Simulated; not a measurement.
# GdCu, r2SCAN: a self-consistent calculation at fixed positions

Program: an electronic-structure code (development build), plane waves with its own PAW datasets. The cell matches entry 2310294 of the Crystallography Open Database, at 1.002 times its volume per atom.

## Input

Lengths are in Å, energies in eV and positions fractional. Keys for the starting density, mixing and convergence are left out.

```yaml
crystal:
  lattice:
    - [3.50443723, 0.0, 0.0]
    - [0.0, 3.50443723, 0.0]
    - [0.0, 0.0, 3.50443723]
  atoms:
    - { symbol: Gd, position: [0.5, 0.5, 0.5], spin: -1.3 }
    - { symbol: Cu, position: [0.0, 0.0, 0.0], spin: 0.0 }
kpoints:
  mp_grid: { grid: [5, 5, 5], shift: [0.5, 0.5, 0.5] }
magnetization:
  spin_polarized: true
scf:
  occupations: { method: cold, width: 0.2538 }
  lower_state_search: "off"
hamiltonian:
  pseudopotentials: { kind: paw }
  xc: r2scan
basis:
  ecutwfc: 500
```

## Result

- Free energy: -15977.7423 eV per cell, -7988.8712 eV per atom (its zero depends on the PAW datasets)
- Valence electrons: 37
- Spin: collinear
- Total spin moment of the cell: about -7.5 μB

Electrons near each atom are the smooth valence density's integral over a sphere (radii in Å: Gd 1.40, Cu 1.40). The spheres may overlap, only waves up to 11 Å⁻¹ are summed, and the values aren't ionic charges. The spin moments are the program's own, from other spheres that don't overlap.

| Atom | Electrons | Spin moment, μB |
|---|---|---|
| Gd 1 | 15.65 | -7.18 |
| Cu 2 | 18.45 | -0.05 |

Long-wave Fourier components of the smooth valence density, as its integral over the cell times exp(-iG·r), in electrons:

| h k l | d, Å | Re | Im |
|---|---|---|---|
| 0 0 1 | 3.504 | 3.88 | 0.00 |
| 0 1 0 | 3.504 | 3.88 | 0.00 |
| 1 0 0 | 3.504 | 3.88 | 0.00 |
| 0 1 1 | 2.478 | 21.8 | 0.00 |
| 0 1 -1 | 2.478 | 21.8 | 0.00 |
| 1 0 1 | 2.478 | 21.8 | 0.00 |
| 1 0 -1 | 2.478 | 21.8 | 0.00 |
| 1 1 0 | 2.478 | 21.8 | 0.00 |
| 1 -1 0 | 2.478 | 21.8 | 0.00 |
| 1 1 1 | 2.023 | 4.72 | 0.00 |
| 1 1 -1 | 2.023 | 4.72 | 0.00 |
| 1 -1 1 | 2.023 | 4.72 | 0.00 |
| 1 -1 -1 | 2.023 | 4.72 | 0.00 |
| 0 0 2 | 1.752 | 15.3 | 0.00 |

This state isn't known to be the ground state.
